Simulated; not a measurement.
# RbRuN2, PBE: a self-consistent calculation at fixed positions

Program: an electronic-structure code (development build), plane waves with its own PAW datasets. The cell is a known structure type with other elements put in, at an estimated volume. It was generated, and needn't be a real material.

## Input

Lengths are in Å, energies in eV and positions fractional. Keys for the starting density, mixing and convergence are left out.

```yaml
crystal:
  lattice:
    - [3.617349, 0.0, 0.0]
    - [-1.808675, 3.132721, 0.0]
    - [0.0, -2.088477, 6.704865]
  atoms:
    - { symbol: Rb, position: [0.5, 0.0, 0.5] }
    - { symbol: Ru, position: [0.0, 0.0, 0.0] }
    - { symbol: "N", position: [0.119, 0.238, 0.357] }
    - { symbol: "N", position: [0.881, 0.762, 0.643] }
kpoints:
  mp_grid: { grid: [6, 6, 3], shift: [0.0, 0.5, 0.0] }
magnetization:
  spin_polarized: false
scf:
  occupations: { method: fermi_dirac, width: 0.0571 }
  lower_state_search: "off"
hamiltonian:
  pseudopotentials: { kind: paw }
  xc: pbe
basis:
  ecutwfc: 420
```

## Result

- Free energy: -9901.3756 eV per cell, -2475.3439 eV per atom (its zero depends on the PAW datasets)
- Energy extrapolated to zero smearing: -9901.3449 eV per cell
- Valence electrons: 35
- k-points at the start of the run: 33
- Spin: not polarised

Electrons near each atom are the smooth valence density's integral over a sphere (radii in Å: Rb 1.40, Ru 1.40, N 1.02). The spheres may overlap, only waves up to 11 Å⁻¹ are summed, and the values aren't ionic charges.

| Atom | Electrons |
|---|---|
| Rb 1 | 7.89 |
| Ru 2 | 14.37 |
| N 3 | 4.45 |
| N 4 | 4.45 |

Long-wave Fourier components of the smooth valence density, as its integral over the cell times exp(-iG·r), in electrons:

| h k l | d, Å | Re | Im |
|---|---|---|---|
| 0 0 1 | 6.705 | 0.96 | 0.00 |
| 0 0 2 | 3.352 | 13.6 | 0.00 |
| 1 0 0 | 3.095 | 10.5 | 0.00 |
| 0 1 -1 | 3.095 | 10.5 | 0.00 |
| 1 -1 0 | 3.095 | 10.5 | 0.00 |
| 0 1 0 | 2.991 | 14.1 | 0.00 |
| 1 0 -1 | 2.991 | 14.1 | 0.00 |
| 1 -1 1 | 2.991 | 14.1 | 0.00 |
| 0 1 -2 | 2.659 | 6.09 | 0.00 |
| 1 0 1 | 2.659 | 6.10 | 0.00 |
| 1 -1 -1 | 2.659 | 6.10 | 0.00 |
| 0 1 1 | 2.472 | 0.31 | 0.00 |
| 1 0 -2 | 2.472 | 0.31 | 0.00 |
| 1 -1 2 | 2.472 | 0.31 | 0.00 |

This state isn't known to be the ground state.
